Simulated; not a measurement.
# LiNaS4Sb2, r2SCAN: a self-consistent calculation at fixed positions

Program: an electronic-structure code (development build), plane waves with its own PAW datasets. The cell is a crystal's, with a point defect. It was generated, and needn't be a real material.

## Input

Lengths are in Å, energies in eV and positions fractional. Keys for the starting density, mixing and convergence are left out.

```yaml
crystal:
  lattice:
    - [5.722921, -0.015683, 0.010808]
    - [-0.022666, 5.703246, 0.01016]
    - [-2.653431, -2.651628, 5.533966]
  atoms:
    - { symbol: Li, position: [0.362604, 0.62262, 0.746505] }
    - { symbol: Na, position: [0.634178, 0.369346, 0.255544] }
    - { symbol: S, position: [0.32245, 0.145628, 0.744994] }
    - { symbol: S, position: [0.680394, 0.868025, 0.252524] }
    - { symbol: Sb, position: [0.108735, 0.894876, 0.252941] }
    - { symbol: Sb, position: [0.89579, 0.087163, 0.734822] }
    - { symbol: S, position: [0.125465, 0.303157, 0.233791] }
    - { symbol: S, position: [0.851863, 0.69723, 0.756789] }
kpoints:
  mp_grid: { grid: [4, 4, 3], shift: [0.0, 0.5, 0.0] }
magnetization:
  spin_polarized: false
scf:
  occupations: { method: fermi_dirac, width: 0.0481 }
  lower_state_search: "off"
hamiltonian:
  pseudopotentials: { kind: paw }
  xc: r2scan
basis:
  ecutwfc: 500
```

## Result

- Free energy: -18321.2643 eV per cell, -2290.1580 eV per atom (its zero depends on the PAW datasets)
- Energy extrapolated to zero smearing: -18321.2643 eV per cell
- Valence electrons: 66
- k-points at the start of the run: 24
- Spin: not polarised

Electrons near each atom are the smooth valence density's integral over a sphere (radii in Å: Li 1.40, Na 1.40, S 1.32, Sb 1.40). The spheres may overlap, only waves up to 11 Å⁻¹ are summed, and the values aren't ionic charges.

| Atom | Electrons |
|---|---|
| Li 1 | 2.36 |
| Na 2 | 8.28 |
| S 3 | 5.36 |
| S 4 | 5.38 |
| Sb 5 | 13.03 |
| Sb 6 | 13.12 |
| S 7 | 5.39 |
| S 8 | 5.43 |

Long-wave Fourier components of the smooth valence density, as its integral over the cell times exp(-iG·r), in electrons:

| h k l | d, Å | Re | Im |
|---|---|---|---|
| 0 0 1 | 5.544 | -1.27 | -5.63 |
| 1 0 0 | 5.162 | 14.1 | 4.33 |
| 0 1 0 | 5.146 | 15.6 | -3.33 |
| 1 0 -1 | 5.007 | 5.51 | -4.15 |
| 0 1 -1 | 4.995 | -5.80 | -3.68 |
| 1 -1 0 | 4.053 | 12.5 | -5.27 |
| 1 1 -1 | 4.021 | 0.80 | 5.51 |
| 1 1 0 | 3.339 | 16.0 | 0.73 |
| 1 -1 1 | 3.273 | -16.1 | 2.07 |
| 1 -1 -1 | 3.271 | 15.7 | -2.58 |
| 1 1 -2 | 3.177 | -15.6 | -0.10 |
| 1 0 1 | 3.159 | -4.36 | 2.48 |
| 0 1 1 | 3.154 | 2.26 | 4.06 |
| 1 0 -2 | 3.052 | -9.43 | -2.10 |

This state isn't known to be the ground state.
